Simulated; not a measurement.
# SmPd2Ga2, r2SCAN: a self-consistent calculation at fixed positions

Program: an electronic-structure code (development build), plane waves with its own PAW datasets. The cell matches entry 4312427 of the Crystallography Open Database, at 0.998 times its volume per atom.

## Input

Lengths are in Å, energies in eV and positions fractional. Keys for the starting density, mixing and convergence are left out.

```yaml
crystal:
  lattice:
    - [0.0, 4.213619, 0.0]
    - [4.213619, 0.0, 0.0]
    - [2.10681, 2.10681, -5.202825]
  atoms:
    - { symbol: Sm, position: [0.0, 0.0, 0.0] }
    - { symbol: Pd, position: [0.75, 0.25, 0.5] }
    - { symbol: Pd, position: [0.25, 0.75, 0.5] }
    - { symbol: Ga, position: [0.3814, 0.3814, 0.2372] }
    - { symbol: Ga, position: [0.6186, 0.6186, 0.7628] }
kpoints:
  mp_grid: { grid: [5, 5, 4], shift: [0.5, 0.5, 0.0] }
magnetization:
  spin_polarized: false
scf:
  occupations: { method: gaussian, width: 0.24 }
  lower_state_search: standard
hamiltonian:
  pseudopotentials: { kind: paw }
  xc: r2scan
basis:
  ecutwfc: 500
```

## Result

- Free energy: -29809.1392 eV per cell, -5961.8278 eV per atom (its zero depends on the PAW datasets)
- Energy extrapolated to zero smearing: -29809.0417 eV per cell
- Valence electrons: 78
- k-points at the start of the run: 51 (the crystal's symmetry wasn't imposed)
- Spin: not polarised

Electrons near each atom are the smooth valence density's integral over a sphere (radii in Å: Sm 1.40, Pd 1.40, Ga 1.40). The spheres may overlap, only waves up to 11 Å⁻¹ are summed, and the values aren't ionic charges.

| Atom | Electrons |
|---|---|
| Sm 1 | 13.64 |
| Pd 2 | 17.50 |
| Pd 3 | 17.50 |
| Ga 4 | 12.40 |
| Ga 5 | 12.40 |

Long-wave Fourier components of the smooth valence density, as its integral over the cell times exp(-iG·r), in electrons:

| h k l | d, Å | Re | Im |
|---|---|---|---|
| 0 0 1 | 5.203 | -16.5 | 0.00 |
| 0 1 1 | 3.906 | -4.45 | 0.00 |
| 1 0 1 | 3.906 | -4.45 | 0.00 |
| 0 1 0 | 3.906 | -4.45 | 0.00 |
| 1 0 0 | 3.906 | -4.45 | 0.00 |
| 1 -1 0 | 2.979 | 3.48 | 0.00 |
| 1 1 1 | 2.979 | 3.48 | 0.00 |
| 0 1 2 | 2.678 | 18.2 | 0.00 |
| 1 0 2 | 2.678 | 18.2 | 0.00 |
| 0 1 -1 | 2.678 | 18.2 | 0.00 |
| 1 0 -1 | 2.678 | 18.2 | 0.00 |
| 0 0 2 | 2.601 | 11.4 | 0.00 |
| 1 1 2 | 2.586 | 29.1 | 0.00 |
| 1 -1 1 | 2.586 | 29.1 | 0.00 |

This state isn't known to be the ground state.
